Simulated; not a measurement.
# Si2Zr2Se2, r2SCAN: a self-consistent calculation at fixed positions

Program: an electronic-structure code (development build), plane waves with its own PAW datasets. The cell is a known structure type with other elements put in, at an estimated volume. It was generated, and needn't be a real material.

## Input

Lengths are in Å, energies in eV and positions fractional. Keys for the starting density, mixing and convergence are left out.

```yaml
crystal:
  lattice:
    - [3.625763, 0.0, 0.0]
    - [0.0, 3.625763, 0.0]
    - [0.0, 0.0, 8.096555]
  atoms:
    - { symbol: Si, position: [0.0, 0.0, 0.0] }
    - { symbol: Si, position: [0.5, 0.5, 0.0] }
    - { symbol: Zr, position: [0.0, 0.5, 0.268] }
    - { symbol: Zr, position: [0.5, 0.0, 0.732] }
    - { symbol: Se, position: [0.0, 0.5, 0.618] }
    - { symbol: Se, position: [0.5, 0.0, 0.382] }
kpoints:
  mp_grid: { grid: [5, 5, 3], shift: [0.5, 0.5, 0.0] }
magnetization:
  spin_polarized: false
scf:
  occupations: { method: cold, width: 0.1112 }
  lower_state_search: "off"
hamiltonian:
  pseudopotentials: { kind: paw }
  xc: r2scan
basis:
  ecutwfc: 500
```

## Result

- Free energy: -20631.4317 eV per cell, -3438.5719 eV per atom (its zero depends on the PAW datasets)
- Energy extrapolated to zero smearing: -20631.4301 eV per cell
- Valence electrons: 64
- k-points at the start of the run: 12
- Spin: not polarised

Electrons near each atom are the smooth valence density's integral over a sphere (radii in Å: Si 1.40, Zr 1.40, Se 1.40). The spheres may overlap, only waves up to 11 Å⁻¹ are summed, and the values aren't ionic charges.

| Atom | Electrons |
|---|---|
| Si 1 | 3.52 |
| Si 2 | 3.52 |
| Zr 3 | 10.10 |
| Zr 4 | 10.10 |
| Se 5 | 15.36 |
| Se 6 | 15.36 |

Long-wave Fourier components of the smooth valence density, as its integral over the cell times exp(-iG·r), in electrons:

| h k l | d, Å | Re | Im |
|---|---|---|---|
| 0 0 1 | 8.097 | -17.8 | 0.00 |
| 0 0 2 | 4.048 | -9.06 | 0.00 |
| 0 1 1 | 3.309 | 0.00 | -2.59 |
| 0 1 -1 | 3.309 | 0.00 | 2.59 |
| 1 0 1 | 3.309 | 0.00 | 2.59 |
| 1 0 -1 | 3.309 | 0.00 | -2.59 |
| 0 1 2 | 2.701 | 0.00 | 18.0 |
| 0 1 -2 | 2.701 | 0.00 | -18.0 |
| 1 0 2 | 2.701 | 0.00 | -18.0 |
| 1 0 -2 | 2.701 | 0.00 | 18.0 |
| 0 0 3 | 2.699 | 17.0 | 0.00 |
| 1 1 0 | 2.564 | -27.9 | 0.00 |
| 1 -1 0 | 2.564 | -27.9 | 0.00 |
| 1 1 1 | 2.444 | 15.8 | 0.00 |

This state isn't known to be the ground state.
